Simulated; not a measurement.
# Tb2Bi6Mg2Sn2Ni4, PBE: a self-consistent calculation at fixed positions

Program: an electronic-structure code (development build), plane waves with its own PAW datasets. The cell is a stack of two films. It was generated, and needn't be a real material.

## Input

Lengths are in Å, energies in eV and positions fractional. Keys for the starting density, mixing and convergence are left out.

```yaml
crystal:
  lattice:
    - [4.616346, -0.002469, 0.005112]
    - [-0.002469, 4.612886, 0.00264]
    - [0.018825, 0.009721, 16.995346]
  atoms:
    - { symbol: Tb, position: [0.05324, 0.850502, 0.084511] }
    - { symbol: Tb, position: [0.075068, 0.792473, 0.416827] }
    - { symbol: Bi, position: [0.577061, 0.366052, 0.082613] }
    - { symbol: Bi, position: [0.585531, 0.331736, 0.424794] }
    - { symbol: Bi, position: [0.070639, 0.328049, 0.242349] }
    - { symbol: Bi, position: [0.074067, 0.330778, 0.581724] }
    - { symbol: Bi, position: [0.570286, 0.848155, 0.24922] }
    - { symbol: Bi, position: [0.567521, 0.834161, 0.572931] }
    - { symbol: Mg, position: [0.789642, 0.645223, 0.785755] }
    - { symbol: Mg, position: [0.293373, 0.147525, 0.942935] }
    - { symbol: Sn, position: [0.241766, 0.18199, 0.796576] }
    - { symbol: Sn, position: [0.795446, 0.650489, 0.940454] }
    - { symbol: Ni, position: [0.299835, 0.671522, 0.71693] }
    - { symbol: Ni, position: [0.774837, 0.145849, 0.873757] }
    - { symbol: Ni, position: [0.774365, 0.156945, 0.713495] }
    - { symbol: Ni, position: [0.28324, 0.642623, 0.870763] }
kpoints:
  mp_grid: { grid: [4, 4, 1], shift: [0.0, 0.5, 0.0] }
magnetization:
  spin_polarized: false
scf:
  occupations: { method: fermi_dirac }
  lower_state_search: "off"
hamiltonian:
  pseudopotentials: { kind: paw }
  xc: pbe
basis:
  ecutwfc: 420
```

## Result

- Free energy: -133513.7968 eV per cell, -8344.6123 eV per atom (its zero depends on the PAW datasets)
- Energy extrapolated to zero smearing: -133512.8882 eV per cell
- Valence electrons: 248
- k-points at the start of the run: 8
- Spin: not polarised

Electrons near each atom are the smooth valence density's integral over a sphere (radii in Å: Tb 1.40, Bi 1.40, Mg 1.40, Sn 1.40, Ni 1.38). The spheres may overlap, only waves up to 11 Å⁻¹ are summed, and the values aren't ionic charges.

| Atom | Electrons |
|---|---|
| Tb 1 | 16.93 |
| Tb 2 | 16.84 |
| Bi 3 | 12.96 |
| Bi 4 | 12.89 |
| Bi 5 | 12.82 |
| Bi 6 | 12.80 |
| Bi 7 | 12.81 |
| Bi 8 | 12.83 |
| Mg 9 | 9.30 |
| Mg 10 | 9.31 |
| Sn 11 | 12.53 |
| Sn 12 | 12.58 |
| Ni 13 | 17.49 |
| Ni 14 | 17.78 |
| Ni 15 | 17.48 |
| Ni 16 | 17.81 |

Long-wave Fourier components of the smooth valence density, as its integral over the cell times exp(-iG·r), in electrons:

| h k l | d, Å | Re | Im |
|---|---|---|---|
| 0 0 1 | 16.995 | 19.7 | 43.4 |
| 0 0 2 | 8.498 | -14.8 | 21.3 |
| 0 0 3 | 5.665 | -16.4 | -8.16 |
| 1 0 0 | 4.616 | 7.88 | -0.78 |
| 0 1 0 | 4.613 | 0.23 | 7.02 |
| 1 0 1 | 4.457 | 3.42 | -2.52 |
| 0 1 1 | 4.453 | 6.31 | -2.87 |
| 1 0 -1 | 4.452 | 2.00 | 6.03 |
| 0 1 -1 | 4.450 | -5.16 | 1.14 |
| 0 0 4 | 4.249 | -9.95 | 7.88 |
| 1 0 2 | 4.060 | 4.40 | 3.70 |
| 0 1 2 | 4.056 | -3.08 | 2.97 |
| 1 0 -2 | 4.053 | 0.95 | 2.90 |
| 0 1 -2 | 4.052 | 0.13 | 9.85 |

This state isn't known to be the ground state.
